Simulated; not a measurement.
# Cu2CSnSe4, PBE: a self-consistent calculation at fixed positions

Program: an electronic-structure code (development build), plane waves with its own PAW datasets. The cell is a known structure type with other elements put in, at an estimated volume. It was generated, and needn't be a real material.

## Input

Lengths are in Å, energies in eV and positions fractional. Keys for the starting density, mixing and convergence are left out.

```yaml
crystal:
  lattice:
    - [0.0, 5.540136, 0.0]
    - [5.540136, 0.0, 0.0]
    - [2.770068, 2.770068, -5.530553]
  atoms:
    - { symbol: Cu, position: [0.0, 0.0, 0.0] }
    - { symbol: Cu, position: [0.75, 0.25, 0.5] }
    - { symbol: C, position: [0.25, 0.75, 0.5] }
    - { symbol: Sn, position: [0.5, 0.5, 0.0] }
    - { symbol: Se, position: [0.37161, 0.88441, 0.74358] }
    - { symbol: Se, position: [0.11559, 0.11519, 0.25642] }
    - { symbol: Se, position: [0.88481, 0.37201, 0.74358] }
    - { symbol: Se, position: [0.62799, 0.62839, 0.25642] }
kpoints:
  mp_grid: { grid: [4, 4, 3], shift: [0.5, 0.5, 0.5] }
magnetization:
  spin_polarized: false
scf:
  occupations: { method: cold, width: 0.1103 }
  lower_state_search: "off"
hamiltonian:
  pseudopotentials: { kind: paw }
  xc: pbe
basis:
  ecutwfc: 420
```

## Result

- Free energy: -41398.4228 eV per cell, -5174.8029 eV per atom (its zero depends on the PAW datasets)
- Energy extrapolated to zero smearing: -41398.4228 eV per cell
- Valence electrons: 120
- k-points at the start of the run: 24
- Spin: not polarised

Electrons near each atom are the smooth valence density's integral over a sphere (radii in Å: Cu 1.40, C 1.06, Sn 1.40, Se 1.40). The spheres may overlap, only waves up to 11 Å⁻¹ are summed, and the values aren't ionic charges.

| Atom | Electrons |
|---|---|
| Cu 1 | 18.70 |
| Cu 2 | 18.70 |
| C 3 | 3.19 |
| Sn 4 | 12.49 |
| Se 5 | 15.13 |
| Se 6 | 15.13 |
| Se 7 | 15.13 |
| Se 8 | 15.13 |

Long-wave Fourier components of the smooth valence density, as its integral over the cell times exp(-iG·r), in electrons:

| h k l | d, Å | Re | Im |
|---|---|---|---|
| 0 0 1 | 5.531 | 5.91 | 0.00 |
| 0 1 0 | 4.954 | 7.57 | -13.8 |
| 0 1 1 | 4.954 | 7.57 | 13.8 |
| 1 0 0 | 4.954 | 7.57 | 13.8 |
| 1 0 1 | 4.954 | 7.57 | -13.8 |
| 1 1 1 | 3.917 | 7.01 | 0.00 |
| 1 -1 0 | 3.917 | 7.01 | 0.00 |
| 1 1 0 | 3.197 | 40.8 | -45.1 |
| 1 1 2 | 3.197 | 40.8 | 45.1 |
| 1 -1 1 | 3.197 | 40.8 | -45.1 |
| 1 -1 -1 | 3.197 | 40.8 | 45.1 |
| 0 1 2 | 3.069 | 5.22 | -12.5 |
| 0 1 -1 | 3.069 | 5.21 | 12.5 |
| 1 0 2 | 3.069 | 5.22 | 12.5 |

This state isn't known to be the ground state.
